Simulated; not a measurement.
# Ag2Be4, a composed functional: a self-consistent calculation at fixed positions

Program: an electronic-structure code (development build), plane waves with its own PAW datasets. The cell is a known structure type with other elements put in, at an estimated volume, with no exact symmetry. It was generated, and needn't be a real material.

## Input

Lengths are in Å, energies in eV and positions fractional. Keys for the starting density, mixing and convergence are left out.

```yaml
crystal:
  lattice:
    - [-0.02167927, 3.09428917, 3.12966133]
    - [3.09990474, -0.03734552, 3.14532758]
    - [3.1643009, 3.17435257, -0.10174267]
  atoms:
    - { symbol: Ag, position: [0.01282, 0.9986, 0.997516] }
    - { symbol: Ag, position: [0.256966, 0.23857, 0.246355] }
    - { symbol: Be, position: [0.621768, 0.633442, 0.6187] }
    - { symbol: Be, position: [0.133886, 0.621807, 0.614696] }
    - { symbol: Be, position: [0.626465, 0.622307, 0.125816] }
    - { symbol: Be, position: [0.631551, 0.122279, 0.615299] }
kpoints:
  mp_grid: { grid: [5, 5, 5], shift: [0.5, 0.5, 0.0] }
magnetization:
  spin_polarized: false
scf:
  occupations: { method: fermi_dirac }
  lower_state_search: "off"
hamiltonian:
  pseudopotentials: { kind: paw }
  xc: { exchange: { rpw86: 0.83, b88: 0.17 }, correlation: lda }
basis:
  ecutwfc: 420
```

## Result

- Free energy: -15758.6668 eV per cell, -2626.4445 eV per atom (its zero depends on the PAW datasets)
- Energy extrapolated to zero smearing: -15758.6470 eV per cell
- Valence electrons: 46
- k-points at the start of the run: 63
- Spin: not polarised

Electrons near each atom are the smooth valence density's integral over a sphere (radii in Å: Ag 1.40, Be 1.31). The spheres may overlap, only waves up to 11 Å⁻¹ are summed, and the values aren't ionic charges.

| Atom | Electrons |
|---|---|
| Ag 1 | 18.40 |
| Ag 2 | 18.40 |
| Be 3 | 2.21 |
| Be 4 | 2.20 |
| Be 5 | 2.18 |
| Be 6 | 2.20 |

Long-wave Fourier components of the smooth valence density, as its integral over the cell times exp(-iG·r), in electrons:

| h k l | d, Å | Re | Im |
|---|---|---|---|
| 0 0 1 | 3.745 | 13.3 | -12.9 |
| 0 1 0 | 3.644 | 14.0 | -12.7 |
| 1 0 0 | 3.621 | 12.2 | -14.0 |
| 1 1 1 | 3.588 | 12.1 | 12.0 |
| 1 1 0 | 3.186 | 0.00 | -1.31 |
| 1 0 1 | 3.151 | 0.05 | -0.59 |
| 0 1 1 | 3.142 | 0.04 | -0.93 |
| 0 1 -1 | 2.283 | 19.8 | 0.38 |
| 1 0 -1 | 2.268 | 19.6 | -1.60 |
| 1 1 2 | 2.239 | 19.3 | 0.36 |
| 1 -1 0 | 2.211 | 19.0 | -1.90 |
| 1 2 1 | 2.208 | 18.9 | 0.72 |
| 2 1 1 | 2.200 | 18.9 | -1.21 |
| 1 1 -1 | 1.954 | 8.08 | -8.77 |

This state isn't known to be the ground state.
